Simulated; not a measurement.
# Ce2As2Cd2O2, PBE: a self-consistent calculation at fixed positions

Program: an electronic-structure code (development build), plane waves with its own PAW datasets. The cell is strained, with displaced atoms. It was generated, and needn't be a real material.

## Input

Lengths are in Å, energies in eV and positions fractional. Keys for the starting density, mixing and convergence are left out.

```yaml
crystal:
  lattice:
    - [4.137532, -0.036297, 0.000214]
    - [-0.036297, 4.16388, 0.003447]
    - [0.000469, 0.007544, 9.221046]
  atoms:
    - { symbol: Ce, position: [0.240894, 0.264981, 0.126011] }
    - { symbol: Ce, position: [0.734761, 0.765955, 0.862704] }
    - { symbol: As, position: [0.227625, 0.273785, 0.698516] }
    - { symbol: As, position: [0.709754, 0.711651, 0.282695] }
    - { symbol: Cd, position: [0.761419, 0.20087, 0.501299] }
    - { symbol: Cd, position: [0.243299, 0.75249, 0.481169] }
    - { symbol: O, position: [0.726238, 0.21943, 0.004874] }
    - { symbol: O, position: [0.236901, 0.79147, 0.009285] }
kpoints:
  mp_grid: { grid: [4, 4, 2], shift: [0.5, 0.5, 0.0] }
magnetization:
  spin_polarized: true
scf:
  occupations: { method: fermi_dirac }
hamiltonian:
  pseudopotentials: { kind: paw }
  xc: pbe
basis:
  ecutwfc: 420
```

## Result

- Free energy: -40515.4753 eV per cell, -5064.4344 eV per atom (its zero depends on the PAW datasets)
- Energy extrapolated to zero smearing: -40515.2942 eV per cell
- Valence electrons: 106
- k-points at the start of the run: 16
- Spin: collinear
- Total spin moment of the cell: about 1.8 μB

Electrons near each atom are the smooth valence density's integral over a sphere (radii in Å: Ce 1.40, As 1.40, Cd 1.40, O 0.95). The spheres may overlap, only waves up to 11 Å⁻¹ are summed, and the values aren't ionic charges. The spin moments are the program's own, from other spheres that don't overlap.

| Atom | Electrons | Spin moment, μB |
|---|---|---|
| Ce 1 | 9.39 | 0.67 |
| Ce 2 | 9.30 | 0.83 |
| As 3 | 14.05 | 0.01 |
| As 4 | 14.05 | 0.01 |
| Cd 5 | 18.81 | 0.01 |
| Cd 6 | 18.82 | 0.01 |
| O 7 | 5.67 | -0.02 |
| O 8 | 5.67 | -0.03 |

Long-wave Fourier components of the smooth valence density, as its integral over the cell times exp(-iG·r), in electrons:

| h k l | d, Å | Re | Im |
|---|---|---|---|
| 0 0 1 | 9.221 | -19.3 | -2.55 |
| 0 0 2 | 4.611 | 20.8 | 0.02 |
| 0 1 0 | 4.163 | 2.86 | 0.44 |
| 1 0 0 | 4.137 | -0.12 | -0.37 |
| 0 1 1 | 3.797 | 13.1 | 2.19 |
| 0 1 -1 | 3.792 | -16.1 | -1.60 |
| 1 0 1 | 3.775 | 8.27 | 4.47 |
| 1 0 -1 | 3.774 | -12.6 | -2.70 |
| 0 1 2 | 3.092 | -13.0 | -0.87 |
| 0 1 -2 | 3.087 | 32.8 | -2.21 |
| 1 0 2 | 3.079 | -14.0 | -3.83 |
| 1 0 -2 | 3.079 | 19.0 | 1.17 |
| 0 0 3 | 3.074 | -10.5 | -3.87 |
| 1 -1 0 | 2.961 | -6.06 | 7.39 |

This state isn't known to be the ground state. An open f shell has many self-consistent states, and a run often ends in a higher one.
